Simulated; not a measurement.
# In2Tl2Se4, a composed functional: a self-consistent calculation at fixed positions

Program: an electronic-structure code (development build), plane waves with its own PAW datasets. The cell is a slab in vacuum. It was generated, and needn't be a real material.

## Input

Lengths are in Å, energies in eV and positions fractional. Keys for the starting density, mixing and convergence are left out.

```yaml
crystal:
  lattice:
    - [6.719719, 0.0, 0.0]
    - [-1.564636, 6.307452, 0.0]
    - [0.0, 0.0, 17.61431]
  atoms:
    - { symbol: In, position: [0.585663, 0.391618, 0.076325] }
    - { symbol: In, position: [0.821729, 0.171861, 0.225142] }
    - { symbol: Tl, position: [0.296799, 0.672225, 0.22175] }
    - { symbol: Tl, position: [0.111936, 0.883725, 0.072566] }
    - { symbol: Se, position: [0.571709, 0.771397, 0.047932] }
    - { symbol: Se, position: [0.431466, 0.221017, 0.188143] }
    - { symbol: Se, position: [0.821899, 0.792795, 0.238779] }
    - { symbol: Se, position: [0.964096, 0.339807, 0.096359] }
kpoints:
  mp_grid: { grid: [3, 3, 1], shift: [0.5, 0.5, 0.0] }
magnetization:
  spin_polarized: false
scf:
  occupations: { method: fermi_dirac, width: 0.0201 }
  lower_state_search: "off"
hamiltonian:
  pseudopotentials: { kind: paw }
  xc: { exchange: { pbe: 0.53, b88: 0.47 }, correlation: pbe }
basis:
  ecutwfc: 420
```

## Result

- Free energy: -56040.9398 eV per cell, -7005.1175 eV per atom (its zero depends on the PAW datasets)
- Energy extrapolated to zero smearing: -56040.9398 eV per cell
- Valence electrons: 116
- k-points at the start of the run: 5
- Spin: not polarised

Electrons near each atom are the smooth valence density's integral over a sphere (radii in Å: In 1.40, Tl 1.40, Se 1.40). The spheres may overlap, only waves up to 11 Å⁻¹ are summed, and the values aren't ionic charges.

| Atom | Electrons |
|---|---|
| In 1 | 11.52 |
| In 2 | 11.41 |
| Tl 3 | 11.13 |
| Tl 4 | 11.12 |
| Se 5 | 14.87 |
| Se 6 | 15.05 |
| Se 7 | 14.89 |
| Se 8 | 14.95 |

Long-wave Fourier components of the smooth valence density, as its integral over the cell times exp(-iG·r), in electrons:

| h k l | d, Å | Re | Im |
|---|---|---|---|
| 0 0 1 | 17.614 | 62.1 | -80.6 |
| 0 0 2 | 8.807 | -16.4 | -62.7 |
| 1 0 0 | 6.522 | -5.37 | 14.9 |
| 0 1 0 | 6.308 | 0.35 | 2.40 |
| 1 0 1 | 6.116 | 4.06 | 6.53 |
| 1 0 -1 | 6.116 | -16.4 | 4.99 |
| 0 1 1 | 5.938 | -5.66 | -2.31 |
| 0 1 -1 | 5.938 | -1.71 | 2.12 |
| 0 0 3 | 5.871 | -17.7 | -7.89 |
| 1 0 2 | 5.241 | -1.80 | 0.32 |
| 1 0 -2 | 5.241 | -7.17 | -6.14 |
| 1 -1 0 | 5.203 | 3.40 | 2.90 |
| 0 1 2 | 5.128 | -17.4 | 8.84 |
| 0 1 -2 | 5.128 | 3.82 | 0.04 |

This state isn't known to be the ground state.
